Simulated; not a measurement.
# Zr6Al2FeTa2Se4Pb2, PBE: a self-consistent calculation at fixed positions

Program: an electronic-structure code (development build), plane waves with its own PAW datasets. The cell is a stack of two films. It was generated, and needn't be a real material.

## Input

Lengths are in Å, energies in eV and positions fractional. Keys for the starting density, mixing and convergence are left out.

```yaml
crystal:
  lattice:
    - [3.410056, 0.067945, 0.052627]
    - [-0.17256, -8.729174, -0.025556]
    - [0.206197, 0.039426, 13.700873]
  atoms:
    - { symbol: Zr, position: [0.044845, 0.69385, 0.0607] }
    - { symbol: Zr, position: [0.99164, 0.561212, 0.411439] }
    - { symbol: Zr, position: [0.994723, 0.042765, 0.172044] }
    - { symbol: Al, position: [0.986703, 0.910097, 0.373608] }
    - { symbol: Al, position: [0.033291, 0.432656, 0.214378] }
    - { symbol: Fe, position: [0.523263, 0.929363, 0.052096] }
    - { symbol: Zr, position: [0.511584, 0.344838, 0.053627] }
    - { symbol: Zr, position: [0.522981, 0.729767, 0.242398] }
    - { symbol: Zr, position: [0.509089, 0.255429, 0.334728] }
    - { symbol: Ta, position: [0.245546, 0.853663, 0.563985] }
    - { symbol: Ta, position: [0.729854, 0.853157, 0.806682] }
    - { symbol: Se, position: [0.73317, 0.665342, 0.652264] }
    - { symbol: Se, position: [0.212848, 0.658718, 0.889657] }
    - { symbol: Se, position: [0.731275, 0.02156, 0.652837] }
    - { symbol: Se, position: [0.167796, 0.0345, 0.895092] }
    - { symbol: Pb, position: [0.70401, 0.352126, 0.650709] }
    - { symbol: Pb, position: [0.214761, 0.35595, 0.892629] }
kpoints:
  mp_grid: { grid: [5, 2, 2], shift: [0.0, 0.5, 0.0] }
magnetization:
  spin_polarized: false
scf:
  occupations: { method: fermi_dirac }
  lower_state_search: "off"
hamiltonian:
  pseudopotentials: { kind: paw }
  xc: pbe
basis:
  ecutwfc: 420
```

## Result

- Free energy: -96211.4980 eV per cell, -5659.4999 eV per atom (its zero depends on the PAW datasets)
- Energy extrapolated to zero smearing: -96211.2480 eV per cell
- Valence electrons: 212
- k-points at the start of the run: 10
- Spin: not polarised

Electrons near each atom are the smooth valence density's integral over a sphere (radii in Å: Zr 1.40, Al 1.40, Fe 1.40, Ta 1.40, Se 1.40, Pb 1.40). The spheres may overlap, only waves up to 11 Å⁻¹ are summed, and the values aren't ionic charges.

| Atom | Electrons |
|---|---|
| Zr 1 | 10.20 |
| Zr 2 | 9.86 |
| Zr 3 | 10.03 |
| Al 4 | 1.99 |
| Al 5 | 2.18 |
| Fe 6 | 15.72 |
| Zr 7 | 10.14 |
| Zr 8 | 9.99 |
| Zr 9 | 9.87 |
| Ta 10 | 11.10 |
| Ta 11 | 11.19 |
| Se 12 | 15.19 |
| Se 13 | 15.34 |
| Se 14 | 15.28 |
| Se 15 | 15.14 |
| Pb 16 | 11.95 |
| Pb 17 | 12.30 |

Long-wave Fourier components of the smooth valence density, as its integral over the cell times exp(-iG·r), in electrons:

| h k l | d, Å | Re | Im |
|---|---|---|---|
| 0 0 1 | 13.696 | 27.4 | 25.6 |
| 0 1 0 | 8.724 | 15.1 | 28.2 |
| 0 1 -1 | 7.374 | 19.7 | -4.52 |
| 0 1 1 | 7.342 | 1.79 | 6.48 |
| 0 0 2 | 6.848 | 3.19 | -12.1 |
| 0 1 -2 | 5.399 | -11.3 | 19.4 |
| 0 1 2 | 5.374 | 6.79 | -14.5 |
| 0 0 3 | 4.565 | 23.1 | 21.7 |
| 0 2 0 | 4.362 | 0.06 | 8.51 |
| 0 2 -1 | 4.162 | 8.49 | -0.70 |
| 0 2 1 | 4.150 | -0.23 | 12.8 |
| 0 1 -3 | 4.053 | -7.73 | -14.7 |
| 0 1 3 | 4.037 | -10.1 | -6.81 |
| 0 2 -2 | 3.687 | -1.01 | 15.2 |

This state isn't known to be the ground state.
